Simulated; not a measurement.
# P2K6Sb, LDA with spin-orbit coupling: a self-consistent calculation at fixed positions

Program: an electronic-structure code (development build), plane waves with its own PAW datasets. The cell is a crystal's, with a point defect. It was generated, and needn't be a real material.

## Input

Lengths are in Å, energies in eV and positions fractional. Keys for the starting density, mixing and convergence are left out.

```yaml
crystal:
  lattice:
    - [2.891309, 4.972543, 0.044204]
    - [-3.078587, 5.080668, -0.059122]
    - [0.182468, -0.01521, 10.5694]
  atoms:
    - { symbol: P, position: [0.33415, 0.334444, 0.248236] }
    - { symbol: P, position: [0.667179, 0.671007, 0.75686] }
    - { symbol: K, position: [0.330073, 0.337643, 0.588608] }
    - { symbol: K, position: [0.660943, 0.665404, 0.083205] }
    - { symbol: K, position: [0.343886, 0.331171, 0.913245] }
    - { symbol: K, position: [0.656364, 0.67989, 0.418159] }
    - { symbol: K, position: [0.996762, 0.001686, 0.260822] }
    - { symbol: K, position: [0.01486, 0.988707, 0.753013] }
    - { symbol: Sb, position: [0.882632, 0.011651, 0.999431] }
kpoints:
  mp_grid: { grid: [4, 4, 2], shift: [0.0, 0.5, 0.5] }
magnetization:
  noncollinear: true
  spin_orbit: true
scf:
  occupations: { method: cold, width: 0.0103 }
hamiltonian:
  pseudopotentials: { kind: paw_fr }
  xc: lda
basis:
  ecutwfc: 420
```

## Result

- Free energy: -16766.9655 eV per cell, -1862.9962 eV per atom (its zero depends on the PAW datasets)
- Energy extrapolated to zero smearing: -16766.9655 eV per cell
- Valence electrons: 79
- k-points at the start of the run: 16
- Spin: spinor wavefunctions, with every site's spin moment under 0.01 μB

Electrons near each atom are the smooth valence density's integral over a sphere (radii in Å: P 1.39, K 1.40, Sb 1.40). The spheres may overlap, only waves up to 11 Å⁻¹ are summed, and the values aren't ionic charges.

| Atom | Electrons |
|---|---|
| P 1 | 4.03 |
| P 2 | 4.04 |
| K 3 | 7.81 |
| K 4 | 7.87 |
| K 5 | 7.88 |
| K 6 | 7.81 |
| K 7 | 7.91 |
| K 8 | 7.95 |
| Sb 9 | 13.20 |

Long-wave Fourier components of the smooth valence density, as its integral over the cell times exp(-iG·r), in electrons:

| h k l | d, Å | Re | Im |
|---|---|---|---|
| 0 0 1 | 10.565 | 14.3 | 0.54 |
| 0 0 2 | 5.282 | 4.23 | 1.43 |
| 0 1 0 | 5.213 | 9.00 | -0.12 |
| 1 0 0 | 5.048 | 4.42 | 7.56 |
| 1 1 0 | 5.024 | 6.37 | 7.64 |
| 0 1 -1 | 4.734 | 5.87 | -0.87 |
| 0 1 1 | 4.618 | 16.4 | -1.48 |
| 1 0 1 | 4.606 | 14.3 | 8.30 |
| 1 1 -1 | 4.541 | 15.2 | 7.30 |
| 1 1 1 | 4.534 | 3.62 | 6.92 |
| 1 0 -1 | 4.506 | 1.78 | 8.17 |
| 0 1 -2 | 3.770 | -4.23 | -2.16 |
| 1 0 2 | 3.702 | -7.89 | 8.39 |
| 0 1 2 | 3.654 | -4.46 | 1.21 |

This state isn't known to be the ground state.
